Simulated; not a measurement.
# O2CoH, a composed functional: a self-consistent calculation at fixed positions

Program: an electronic-structure code (development build), plane waves with its own PAW datasets. The cell is a crystal's, with a point defect. It was generated, and needn't be a real material.

## Input

Lengths are in Å, energies in eV and positions fractional. Keys for the starting density, mixing and convergence are left out.

```yaml
crystal:
  lattice:
    - [2.855411, 0.069435, 0.003431]
    - [-1.367572, 2.374954, 0.033559]
    - [-1.402386, 0.831127, 4.408576]
  atoms:
    - { symbol: O, position: [0.00814, 0.00912, 0.012567] }
    - { symbol: O, position: [0.427312, 0.592205, 0.221032] }
    - { symbol: Co, position: [0.579631, 0.382317, 0.784061], spin: 3.0 }
    - { symbol: H, position: [0.466193, 0.516689, 0.479122] }
kpoints:
  mp_grid: { grid: [7, 8, 4], shift: [0, 0, 0] }
magnetization:
  spin_polarized: true
scf:
  occupations: { method: gaussian, width: 0.06 }
hamiltonian:
  pseudopotentials: { kind: paw }
  xc:
    exchange: pbe
    correlation: pbe
    exx: { coeff: 0.264, omega: 0.31 }
basis:
  ecutwfc: 420
```

## Result

- Free energy: -6264.4004 eV per cell, -1566.1001 eV per atom (its zero depends on the PAW datasets)
- Energy extrapolated to zero smearing: -6264.3998 eV per cell
- Valence electrons: 30
- k-points at the start of the run: 114
- Spin: collinear
- Total spin moment of the cell: about 0.0 μB

Electrons near each atom are the smooth valence density's integral over a sphere (radii in Å: O 0.95, Co 1.39, H 0.66). The spheres may overlap, only waves up to 11 Å⁻¹ are summed, and the values aren't ionic charges. The spin moments are the program's own, from other spheres that don't overlap.

| Atom | Electrons | Spin moment, μB |
|---|---|---|
| O 1 | 5.66 | -0.66 |
| O 2 | 5.55 | -0.51 |
| Co 3 | 17.44 | 1.04 |
| H 4 | 0.98 | 0.01 |

Long-wave Fourier components of the smooth valence density, as the integral over the cell of the density times exp(-iG·r), in electrons:

| h k l | d, Å | Re | Im |
|---|---|---|---|
| 0 0 1 | 4.397 | 8.42 | 8.58 |
| 1 0 0 | 2.472 | -10.1 | 3.54 |
| 1 -1 -1 | 2.369 | -9.01 | -3.21 |
| 0 1 0 | 2.356 | -7.96 | -5.64 |
| 1 0 -1 | 2.333 | 8.12 | 7.18 |
| 0 1 1 | 2.282 | 10.7 | -6.51 |
| 1 -1 0 | 2.248 | 9.09 | -6.94 |
| 0 0 2 | 2.199 | -8.85 | 2.80 |
| 1 0 1 | 2.013 | -4.79 | -5.24 |
| 1 -1 -2 | 1.954 | -5.58 | 5.64 |
| 0 1 -1 | 1.918 | -6.39 | 3.39 |
| 0 1 2 | 1.804 | 13.0 | 1.61 |
| 1 0 -2 | 1.804 | 13.4 | -0.21 |
| 1 -1 1 | 1.765 | 12.9 | -0.07 |

This state isn't known to be the ground state. A hybrid can settle in a wrong state on a partly filled d or f shell, so these values are doubtful.
